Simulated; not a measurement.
# CaGa2, PBE: a self-consistent calculation at fixed positions

Program: an electronic-structure code (development build), plane waves with its own PAW datasets. The cell is a known structure type with other elements put in, then strained and with its atoms displaced. It was generated, and needn't be a real material.

## Input

Lengths are in Å, energies in eV and positions fractional. Keys for the starting density, mixing and convergence are left out.

```yaml
crystal:
  lattice:
    - [-0.00673, 3.081421, 3.081697]
    - [3.08865, -0.007255, 3.082222]
    - [3.088436, 3.081732, -0.007041]
  atoms:
    - { symbol: Ca, position: [0.949108, 0.060842, 0.983713] }
    - { symbol: Ga, position: [0.265453, 0.242611, 0.241495] }
    - { symbol: Ga, position: [0.715386, 0.788829, 0.773654] }
kpoints:
  mp_grid: { grid: [5, 5, 5], shift: [0.5, 0.0, 0.0] }
magnetization:
  spin_polarized: false
scf:
  occupations: { method: fermi_dirac }
  lower_state_search: "off"
hamiltonian:
  pseudopotentials: { kind: paw }
  xc: pbe
basis:
  ecutwfc: 420
```

## Result

- Free energy: -9381.2743 eV per cell, -3127.0914 eV per atom (its zero depends on the PAW datasets)
- Energy extrapolated to zero smearing: -9381.2427 eV per cell
- Valence electrons: 36
- k-points at the start of the run: 63
- Spin: not polarised

Electrons near each atom are the smooth valence density's integral over a sphere (radii in Å: Ca 1.40, Ga 1.40). The spheres may overlap, only waves up to 11 Å⁻¹ are summed, and the values aren't ionic charges.

| Atom | Electrons |
|---|---|
| Ca 1 | 8.99 |
| Ga 2 | 12.14 |
| Ga 3 | 12.13 |

Long-wave Fourier components of the smooth valence density, as its integral over the cell times exp(-iG·r), in electrons:

| h k l | d, Å | Re | Im |
|---|---|---|---|
| 0 1 0 | 3.568 | 8.82 | -2.69 |
| 0 0 1 | 3.568 | 8.39 | 0.57 |
| 1 0 0 | 3.567 | 2.97 | 1.84 |
| 1 1 1 | 3.557 | 4.63 | 0.41 |
| 0 1 1 | 3.092 | -12.1 | 0.99 |
| 1 1 0 | 3.086 | -12.6 | 0.35 |
| 1 0 1 | 3.085 | -13.1 | 2.17 |
| 1 -1 0 | 2.186 | 17.0 | 4.83 |
| 1 0 -1 | 2.186 | 18.2 | 2.41 |
| 0 1 -1 | 2.184 | 18.4 | -2.64 |
| 1 2 1 | 2.182 | 17.9 | -3.99 |
| 1 1 2 | 2.182 | 18.4 | -1.37 |
| 2 1 1 | 2.179 | 18.5 | 1.01 |
| 1 -1 -1 | 1.866 | 7.66 | 2.84 |

This state isn't known to be the ground state.
